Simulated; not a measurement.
# Ge4Al4Nd2, PBE: a self-consistent calculation at fixed positions

Program: an electronic-structure code (development build), plane waves with its own PAW datasets. The cell is strained, with displaced atoms. It was generated, and needn't be a real material.

## Input

Lengths are in Å, energies in eV and positions fractional. Keys for the starting density, mixing and convergence are left out.

```yaml
crystal:
  lattice:
    - [6.321296, 3.61889, -0.02675]
    - [-2.130986, 3.660263, 0.050679]
    - [-0.061958, 0.057882, 6.705743]
  atoms:
    - { symbol: Ge, position: [0.168396, 0.508208, 0.278536] }
    - { symbol: Ge, position: [0.67097, 0.015638, 0.263605] }
    - { symbol: Ge, position: [0.333431, 0.027189, 0.741417] }
    - { symbol: Ge, position: [0.845126, 0.513379, 0.72624] }
    - { symbol: Al, position: [0.168942, 0.514873, 0.643152] }
    - { symbol: Al, position: [0.661006, 0.000171, 0.662313] }
    - { symbol: Al, position: [0.327308, 0.005193, 0.366891] }
    - { symbol: Al, position: [0.82793, 0.488619, 0.351456] }
    - { symbol: Nd, position: [0.010033, 0.964719, 0.999917] }
    - { symbol: Nd, position: [0.503745, 0.510952, 0.997988] }
kpoints:
  mp_grid: { grid: [3, 4, 3], shift: [0.0, 0.5, 0.0] }
magnetization:
  spin_polarized: false
scf:
  occupations: { method: fermi_dirac }
  lower_state_search: "off"
hamiltonian:
  pseudopotentials: { kind: paw }
  xc: pbe
basis:
  ecutwfc: 420
```

## Result

- Free energy: -33992.6892 eV per cell, -3399.2689 eV per atom (its zero depends on the PAW datasets)
- Energy extrapolated to zero smearing: -33992.0622 eV per cell
- Valence electrons: 96
- k-points at the start of the run: 18
- Spin: not polarised

Electrons near each atom are the smooth valence density's integral over a sphere (radii in Å: Ge 1.40, Al 1.40, Nd 1.40). The spheres may overlap, only waves up to 11 Å⁻¹ are summed, and the values aren't ionic charges.

| Atom | Electrons |
|---|---|
| Ge 1 | 13.33 |
| Ge 2 | 13.25 |
| Ge 3 | 13.34 |
| Ge 4 | 13.29 |
| Al 5 | 2.33 |
| Al 6 | 2.18 |
| Al 7 | 2.24 |
| Al 8 | 2.25 |
| Nd 9 | 11.60 |
| Nd 10 | 11.59 |

Long-wave Fourier components of the smooth valence density, as its integral over the cell times exp(-iG·r), in electrons:

| h k l | d, Å | Re | Im |
|---|---|---|---|
| 1 0 0 | 7.284 | 0.89 | -0.94 |
| 0 0 1 | 6.704 | 12.2 | 0.44 |
| 1 0 -1 | 4.951 | -2.07 | -0.37 |
| 1 0 1 | 4.915 | -0.45 | 0.21 |
| 0 1 0 | 4.234 | -0.38 | 1.16 |
| 1 -1 0 | 3.672 | -6.92 | -3.50 |
| 1 1 0 | 3.649 | -8.33 | 3.49 |
| 2 0 0 | 3.642 | -6.62 | -0.38 |
| 0 1 1 | 3.619 | 2.15 | 2.23 |
| 0 1 -1 | 3.542 | 1.59 | 2.34 |
| 0 0 2 | 3.352 | -25.9 | 1.51 |
| 1 -1 -1 | 3.254 | -16.1 | -4.62 |
| 1 1 1 | 3.228 | 49.3 | -4.69 |
| 2 0 -1 | 3.210 | 50.3 | -3.01 |

This state isn't known to be the ground state.
